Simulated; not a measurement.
# PdSr2O3, a composed functional: a self-consistent calculation at fixed positions

Program: an electronic-structure code (development build), plane waves with its own PAW datasets. The cell is strained, with displaced atoms. It was generated, and needn't be a real material.

## Input

Lengths are in Å, energies in eV and positions fractional. Keys for the starting density, mixing and convergence are left out.

```yaml
crystal:
  lattice:
    - [0.021325, 4.10488, -0.014109]
    - [3.613811, 0.018926, -0.041802]
    - [1.893512, 2.084651, -6.517872]
  atoms:
    - { symbol: Pd, position: [0.551934, 0.085518, 0.98083], spin: 1.0 }
    - { symbol: Sr, position: [0.13315, 0.536607, 0.744743] }
    - { symbol: Sr, position: [0.863823, 0.301509, 0.270715] }
    - { symbol: O, position: [0.34803, 0.869882, 0.273003] }
    - { symbol: O, position: [0.640484, 0.100311, 0.712381] }
    - { symbol: O, position: [0.023774, 0.005917, 0.96431] }
kpoints:
  mp_grid: { grid: [3, 3, 2], shift: [0, 0, 0] }
magnetization:
  spin_polarized: true
scf:
  occupations: { method: fermi_dirac }
hamiltonian:
  pseudopotentials: { kind: paw }
  xc: { exchange: pbe, correlation: pbe, exx: { coeff: 0.335 } }
basis:
  ecutwfc: 420
```

## Result

The hybrid ran on the mesh above. Its free energy and density were then corrected to a 5×5×3 mesh, by adding the change that a PBE run showed between the two meshes.

- Free energy: -15774.2276 eV per cell, -2629.0379 eV per atom (its zero depends on the PAW datasets)
- Valence electrons: 56
- k-points at the start of the run: 10
- Spin: collinear, with every site's spin moment under 0.01 μB

Electrons near each atom are the smooth valence density's integral over a sphere (radii in Å: Pd 1.40, Sr 1.40, O 0.95). The spheres may overlap, only waves up to 11 Å⁻¹ are summed, and the values aren't ionic charges.

| Atom | Electrons |
|---|---|
| Pd 1 | 18.17 |
| Sr 2 | 8.33 |
| Sr 3 | 8.03 |
| O 4 | 5.71 |
| O 5 | 5.77 |
| O 6 | 5.82 |

Long-wave Fourier components of the smooth valence density, as the integral over the cell of the density times exp(-iG·r), in electrons:

| h k l | d, Å | Re | Im |
|---|---|---|---|
| 0 0 1 | 6.489 | 18.1 | 3.23 |
| 1 0 1 | 3.921 | -6.84 | 2.41 |
| 1 0 0 | 3.906 | -6.18 | 3.43 |
| 0 1 1 | 3.502 | 15.5 | -6.63 |
| 0 1 0 | 3.460 | 16.2 | -9.91 |
| 0 0 2 | 3.244 | -2.87 | 5.09 |
| 1 0 2 | 2.988 | -6.48 | 4.04 |
| 1 0 -1 | 2.967 | -5.29 | 2.83 |
| 0 1 2 | 2.805 | 12.9 | -0.18 |
| 0 1 -1 | 2.742 | 10.8 | -4.74 |
| 1 1 1 | 2.726 | -19.2 | 2.22 |
| 1 -1 0 | 2.698 | -21.5 | 1.57 |
| 1 1 2 | 2.533 | -0.63 | 7.78 |
| 1 -1 -1 | 2.503 | -1.78 | -3.13 |

This state isn't known to be the ground state.
